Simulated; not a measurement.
# Mn2V2As2, HSE06: a self-consistent calculation at fixed positions

Program: an electronic-structure code (development build), plane waves with its own PAW datasets. The cell is strained, with displaced atoms. It was generated, and needn't be a real material.

## Input

Lengths are in Å, energies in eV and positions fractional. Keys for the starting density, mixing and convergence are left out.

```yaml
crystal:
  lattice:
    - [3.825194, -0.001692, -0.00027]
    - [-0.001692, 3.825505, 0.001022]
    - [-0.00047, 0.00178, 6.660348]
  atoms:
    - { symbol: Mn, position: [0.974814, 0.52461, 0.36323], spin: 4.5 }
    - { symbol: Mn, position: [0.440546, 0.959685, 0.640387], spin: -4.5 }
    - { symbol: V, position: [0.060236, 0.955508, 0.025329], spin: 2.0 }
    - { symbol: V, position: [0.528092, 0.505852, 0.978009], spin: -2.0 }
    - { symbol: As, position: [0.04824, 0.471537, 0.738904] }
    - { symbol: As, position: [0.498689, 0.068347, 0.27777] }
kpoints:
  mp_grid: { grid: [5, 5, 3], shift: [0, 0, 0] }
magnetization:
  spin_polarized: true
scf:
  occupations: { method: fermi_dirac }
hamiltonian:
  pseudopotentials: { kind: paw }
  xc: hse06
basis:
  ecutwfc: 420
```

## Result

- Free energy: -23334.8741 eV per cell, -3889.1457 eV per atom (its zero depends on the PAW datasets)
- Energy extrapolated to zero smearing: -23334.8454 eV per cell
- Valence electrons: 86
- k-points at the start of the run: 38
- Spin: collinear
- Total spin moment of the cell: about 0.2 μB

Electrons near each atom are the smooth valence density's integral over a sphere (radii in Å: Mn 1.40, V 1.40, As 1.40). The spheres may overlap, only waves up to 11 Å⁻¹ are summed, and the values aren't ionic charges. The spin moments are the program's own, from other spheres that don't overlap.

| Atom | Electrons | Spin moment, μB |
|---|---|---|
| Mn 1 | 14.10 | 4.13 |
| Mn 2 | 14.19 | -4.05 |
| V 3 | 12.28 | -1.84 |
| V 4 | 12.34 | 1.96 |
| As 5 | 14.51 | -0.02 |
| As 6 | 14.43 | 0.01 |

Long-wave Fourier components of the smooth valence density, as its integral over the cell times exp(-iG·r), in electrons:

| h k l | d, Å | Re | Im |
|---|---|---|---|
| 0 0 1 | 6.660 | 2.23 | 0.14 |
| 0 1 0 | 3.825 | -1.49 | 0.96 |
| 1 0 0 | 3.825 | -0.43 | -7.91 |
| 0 0 2 | 3.330 | -7.35 | 1.93 |
| 0 1 1 | 3.318 | -4.01 | -5.50 |
| 1 0 -1 | 3.317 | -6.74 | -2.24 |
| 1 0 1 | 3.317 | 6.79 | 2.09 |
| 0 1 -1 | 3.317 | 1.96 | 7.27 |
| 1 -1 0 | 2.706 | -22.0 | -9.60 |
| 1 1 0 | 2.704 | -20.2 | -3.10 |
| 0 1 2 | 2.512 | 2.79 | -11.3 |
| 1 0 -2 | 2.512 | 6.07 | -7.14 |
| 1 0 2 | 2.511 | -6.59 | 10.7 |
| 0 1 -2 | 2.511 | -2.14 | 24.3 |

This state isn't known to be the ground state.
